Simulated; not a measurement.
# S8Cs2H4Cu2, a composed functional +U: a self-consistent calculation at fixed positions

Program: an electronic-structure code (development build), plane waves with its own PAW datasets. The cell is a known structure type with other elements put in, then strained and with its atoms displaced. It was generated, and needn't be a real material.

## Input

Lengths are in Å, energies in eV and positions fractional. Keys for the starting density, mixing and convergence are left out.

```yaml
crystal:
  lattice:
    - [3.902387, 0.050209, 0.016461]
    - [1.863596, -6.518364, 0.085051]
    - [-0.058875, 0.15749, -13.387721]
  atoms:
    - { symbol: S, position: [0.266127, 0.474463, 0.616963] }
    - { symbol: S, position: [0.727097, 0.469693, 0.131595] }
    - { symbol: Cs, position: [0.142336, 0.753287, 0.999663] }
    - { symbol: Cs, position: [0.89415, 0.163, 0.495127] }
    - { symbol: S, position: [0.976542, 0.019573, 0.756508] }
    - { symbol: S, position: [0.970044, 0.024163, 0.268335] }
    - { symbol: S, position: [0.211376, 0.509851, 0.346212] }
    - { symbol: S, position: [0.718132, 0.472576, 0.848835] }
    - { symbol: H, position: [0.419156, 0.276388, 0.811483] }
    - { symbol: H, position: [0.667359, 0.73389, 0.311456] }
    - { symbol: H, position: [0.589707, 0.709489, 0.722292] }
    - { symbol: H, position: [0.353753, 0.303525, 0.197738] }
    - { symbol: S, position: [0.467794, 0.175852, 0.9875] }
    - { symbol: S, position: [0.54362, 0.825163, 0.486717] }
    - { symbol: Cu, position: [0.067906, 0.67588, 0.519221], spin: 1.0 }
    - { symbol: Cu, position: [0.85409, 0.338309, 0.991261], spin: 1.0 }
kpoints:
  mp_grid: { grid: [5, 3, 2], shift: [0.0, 0.5, 0.0] }
magnetization:
  spin_polarized: true
scf:
  occupations: { method: fermi_dirac, width: 0.0176 }
  lower_state_search: "off"
hamiltonian:
  pseudopotentials: { kind: paw }
  xc:
    exchange: { pbe: { weight: 1.0, kappa: 0.594, mu: 0.1616 } }
    correlation: { pbesol: 1.0 }
  hubbard:
    projectors: all-electron-ortho-atomic
    sites: [{ species: Cu, l: d, u_eff: 1.72 }]
basis:
  ecutwfc: 420
```

## Result

- Free energy: -31633.9579 eV per cell, -1977.1224 eV per atom (its zero depends on the PAW datasets)
- Energy extrapolated to zero smearing: -31633.9493 eV per cell
- Valence electrons: 108
- k-points at the start of the run: 16
- Spin: collinear
- Total spin moment of the cell: about 4.6 μB

Electrons near each atom are the smooth valence density's integral over a sphere (radii in Å: S 1.32, Cs 1.40, H 0.66, Cu 1.40). The spheres may overlap, only waves up to 11 Å⁻¹ are summed, and the values aren't ionic charges. The spin moments are the program's own, from other spheres that don't overlap.

| Atom | Electrons | Spin moment, μB |
|---|---|---|
| S 1 | 5.37 | 0.20 |
| S 2 | 5.18 | 0.17 |
| Cs 3 | 6.72 | 0.02 |
| Cs 4 | 6.76 | 0.04 |
| S 5 | 4.80 | 0.77 |
| S 6 | 4.82 | 0.91 |
| S 7 | 4.88 | 0.44 |
| S 8 | 5.13 | 0.12 |
| H 9 | 0.39 | -0.03 |
| H 10 | 0.37 | -0.08 |
| H 11 | 0.38 | -0.10 |
| H 12 | 0.38 | -0.05 |
| S 13 | 5.27 | 0.11 |
| S 14 | 5.34 | 0.18 |
| Cu 15 | 19.28 | 0.17 |
| Cu 16 | 19.33 | 0.06 |

Long-wave Fourier components of the smooth valence density, as its integral over the cell times exp(-iG·r), in electrons:

| h k l | d, Å | Re | Im |
|---|---|---|---|
| 0 0 1 | 13.384 | -0.49 | 2.65 |
| 0 0 2 | 6.692 | 42.7 | 1.15 |
| 0 1 0 | 6.540 | -19.7 | -1.94 |
| 0 1 -1 | 5.932 | -4.87 | -27.4 |
| 0 1 1 | 5.822 | -4.74 | -29.7 |
| 0 1 -2 | 4.734 | -18.7 | -1.17 |
| 0 1 2 | 4.623 | -10.0 | 5.68 |
| 0 0 3 | 4.462 | 0.75 | 8.63 |
| 1 0 0 | 3.766 | 27.6 | 6.83 |
| 0 1 -3 | 3.727 | -1.32 | -16.6 |
| 1 1 0 | 3.712 | 15.0 | 3.00 |
| 0 1 3 | 3.646 | -3.22 | -26.6 |
| 1 0 -1 | 3.627 | -6.47 | 18.6 |
| 1 0 1 | 3.623 | -6.85 | 20.0 |

This state isn't known to be the ground state.
